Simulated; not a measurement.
# Fe2O2Cl2, r2SCAN: a self-consistent calculation at fixed positions

Program: an electronic-structure code (development build), plane waves with its own PAW datasets. The cell matches entry 1010309 of the Crystallography Open Database, at 1.025 times its volume per atom.

## Input

Lengths are in Å, energies in eV and positions fractional. Keys for the starting density, mixing and convergence are left out.

```yaml
crystal:
  lattice:
    - [3.780917, 0.0, 0.0]
    - [0.0, 8.015545, 0.0]
    - [0.0, 0.0, 3.327207]
  atoms:
    - { symbol: Fe, position: [0.0, 0.097, 0.5] }
    - { symbol: Fe, position: [0.5, 0.903, 0.0] }
    - { symbol: O, position: [0.0, 0.917, 0.0] }
    - { symbol: O, position: [0.5, 0.083, 0.5] }
    - { symbol: Cl, position: [0.0, 0.305, 0.0] }
    - { symbol: Cl, position: [0.5, 0.695, 0.5] }
kpoints:
  mp_grid: { grid: [5, 3, 5], shift: [0.5, 0.5, 0.0] }
magnetization:
  spin_polarized: false
scf:
  occupations: { method: fermi_dirac }
  lower_state_search: "off"
hamiltonian:
  pseudopotentials: { kind: paw }
  xc: r2scan
basis:
  ecutwfc: 500
```

## Result

- Free energy: -12275.4524 eV per cell, -2045.9087 eV per atom (its zero depends on the PAW datasets)
- Energy extrapolated to zero smearing: -12275.3276 eV per cell
- Valence electrons: 58
- k-points at the start of the run: 18
- Spin: not polarised

Electrons near each atom are the smooth valence density's integral over a sphere (radii in Å: Fe 1.40, O 0.95, Cl 1.28). The spheres may overlap, only waves up to 11 Å⁻¹ are summed, and the values aren't ionic charges.

| Atom | Electrons |
|---|---|
| Fe 1 | 15.97 |
| Fe 2 | 15.97 |
| O 3 | 5.66 |
| O 4 | 5.66 |
| Cl 5 | 6.18 |
| Cl 6 | 6.18 |

Long-wave Fourier components of the smooth valence density, as its integral over the cell times exp(-iG·r), in electrons:

| h k l | d, Å | Re | Im |
|---|---|---|---|
| 0 1 0 | 8.015 | 30.3 | 0.00 |
| 0 2 0 | 4.008 | 6.55 | 0.00 |
| 1 1 0 | 3.420 | 0.00 | -16.7 |
| 1 -1 0 | 3.420 | 0.00 | 16.7 |
| 0 1 1 | 3.073 | 0.00 | 10.7 |
| 0 1 -1 | 3.073 | 0.00 | 10.7 |
| 1 2 0 | 2.750 | 0.00 | -9.30 |
| 1 -2 0 | 2.750 | 0.00 | 9.30 |
| 0 3 0 | 2.672 | -0.44 | 0.00 |
| 0 2 1 | 2.560 | 0.00 | 29.4 |
| 0 2 -1 | 2.560 | 0.00 | 29.4 |
| 1 0 1 | 2.498 | -7.44 | 0.00 |
| 1 0 -1 | 2.498 | -7.44 | 0.00 |
| 1 1 1 | 2.385 | -11.1 | 0.00 |

This state isn't known to be the ground state.
